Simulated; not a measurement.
# Te2LuRb, a composed functional: a self-consistent calculation at fixed positions

Program: an electronic-structure code (development build), plane waves with its own PAW datasets. The cell is a known structure type with other elements put in, then strained and with its atoms displaced. It was generated, and needn't be a real material.

## Input

Lengths are in Å, energies in eV and positions fractional. Keys for the starting density, mixing and convergence are left out.

```yaml
crystal:
  lattice:
    - [4.45788, 0.072183, 0.02873]
    - [-2.166428, 3.770185, -0.041435]
    - [0.013089, -2.597097, 8.369541]
  atoms:
    - { symbol: Te, position: [0.310877, 0.450904, 0.721026] }
    - { symbol: Te, position: [0.720769, 0.524561, 0.354105] }
    - { symbol: Lu, position: [0.546618, 0.026217, 0.505402] }
    - { symbol: Rb, position: [0.056517, 0.013632, 0.997635] }
kpoints:
  mp_grid: { grid: [5, 5, 2], shift: [0.5, 0.5, 0.5] }
magnetization:
  spin_polarized: false
scf:
  occupations: { method: fermi_dirac }
  lower_state_search: "off"
hamiltonian:
  pseudopotentials: { kind: paw }
  xc: { exchange: rpw86, correlation: vwn5 }
basis:
  ecutwfc: 420
```

## Result

- Free energy: -32420.1663 eV per cell, -8105.0416 eV per atom (its zero depends on the PAW datasets)
- Energy extrapolated to zero smearing: -32420.1663 eV per cell
- Valence electrons: 66
- k-points at the start of the run: 25
- Spin: not polarised

Electrons near each atom are the smooth valence density's integral over a sphere (radii in Å: Te 1.40, Lu 1.40, Rb 1.40). The spheres may overlap, only waves up to 11 Å⁻¹ are summed, and the values aren't ionic charges.

| Atom | Electrons |
|---|---|
| Te 1 | 14.32 |
| Te 2 | 14.45 |
| Lu 3 | 22.98 |
| Rb 4 | 7.48 |

Long-wave Fourier components of the smooth valence density, as its integral over the cell times exp(-iG·r), in electrons:

| h k l | d, Å | Re | Im |
|---|---|---|---|
| 0 0 1 | 8.350 | -27.2 | 3.80 |
| 0 0 2 | 4.175 | 11.3 | 6.14 |
| 1 0 0 | 3.857 | -19.9 | 4.36 |
| 0 1 -1 | 3.769 | -9.75 | 3.29 |
| 1 -1 0 | 3.738 | -2.97 | -0.90 |
| 1 0 -1 | 3.720 | 6.41 | -9.15 |
| 1 -1 1 | 3.648 | 3.52 | 4.48 |
| 0 1 0 | 3.626 | 2.38 | -5.22 |
| 1 0 1 | 3.318 | 41.0 | -14.2 |
| 0 1 -2 | 3.273 | 36.8 | 6.54 |
| 1 -1 -1 | 3.217 | 34.1 | -2.19 |
| 1 0 -2 | 3.072 | 3.23 | 8.64 |
| 1 -1 2 | 3.051 | -8.05 | -1.32 |
| 0 1 1 | 3.009 | -1.35 | 1.32 |

This state isn't known to be the ground state.
